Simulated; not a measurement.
# Ru5Cs, r2SCAN: a self-consistent calculation at fixed positions

Program: an electronic-structure code (development build), plane waves with its own PAW datasets. The cell is a known structure type with other elements put in, at an estimated volume. It was generated, and needn't be a real material.

## Input

Lengths are in Å, energies in eV and positions fractional. Keys for the starting density, mixing and convergence are left out.

```yaml
crystal:
  lattice:
    - [5.568209, 0.0, 0.0]
    - [-2.784104, 4.822214, 0.0]
    - [0.0, 0.0, 4.405855]
  atoms:
    - { symbol: Ru, position: [0.3333, 0.6667, 0.0] }
    - { symbol: Ru, position: [0.6666, 0.3333, 0.0] }
    - { symbol: Ru, position: [0.5, 0.0, 0.5] }
    - { symbol: Ru, position: [0.5, 0.5, 0.5] }
    - { symbol: Ru, position: [0.0, 0.5, 0.5] }
    - { symbol: Cs, position: [0.0, 0.0, 0.0] }
kpoints:
  mp_grid: { grid: [4, 4, 4], shift: [0.0, 0.0, 0.0] }
magnetization:
  spin_polarized: false
scf:
  occupations: { method: fermi_dirac }
  lower_state_search: "off"
hamiltonian:
  pseudopotentials: { kind: paw }
  xc: r2scan
basis:
  ecutwfc: 500
```

## Result

- Free energy: -35131.9717 eV per cell, -5855.3286 eV per atom (its zero depends on the PAW datasets)
- Energy extrapolated to zero smearing: -35131.7468 eV per cell
- Valence electrons: 89
- k-points at the start of the run: 21
- Spin: not polarised

Electrons near each atom are the smooth valence density's integral over a sphere (radii in Å: Ru 1.40, Cs 1.40). The spheres may overlap, only waves up to 11 Å⁻¹ are summed, and the values aren't ionic charges.

| Atom | Electrons |
|---|---|
| Ru 1 | 14.98 |
| Ru 2 | 14.98 |
| Ru 3 | 15.02 |
| Ru 4 | 15.02 |
| Ru 5 | 15.02 |
| Cs 6 | 6.78 |

Long-wave Fourier components of the smooth valence density, as its integral over the cell times exp(-iG·r), in electrons:

| h k l | d, Å | Re | Im |
|---|---|---|---|
| 0 1 0 | 4.822 | -20.2 | 0.00 |
| 1 -1 0 | 4.822 | -20.2 | 0.00 |
| 1 0 0 | 4.822 | -20.2 | 0.00 |
| 0 0 1 | 4.406 | -7.29 | 0.00 |
| 0 1 1 | 3.253 | 3.42 | 0.00 |
| 0 1 -1 | 3.253 | 3.42 | 0.00 |
| 1 0 1 | 3.253 | 3.42 | 0.00 |
| 1 0 -1 | 3.253 | 3.42 | 0.00 |
| 1 -1 1 | 3.253 | 3.42 | 0.00 |
| 1 -1 -1 | 3.253 | 3.42 | 0.00 |
| 1 1 0 | 2.784 | 11.4 | 0.01 |
| 1 -2 0 | 2.784 | 11.4 | 0.01 |
| 2 -1 0 | 2.784 | 11.4 | 0.01 |
| 0 2 0 | 2.411 | 16.8 | 0.00 |

This state isn't known to be the ground state.
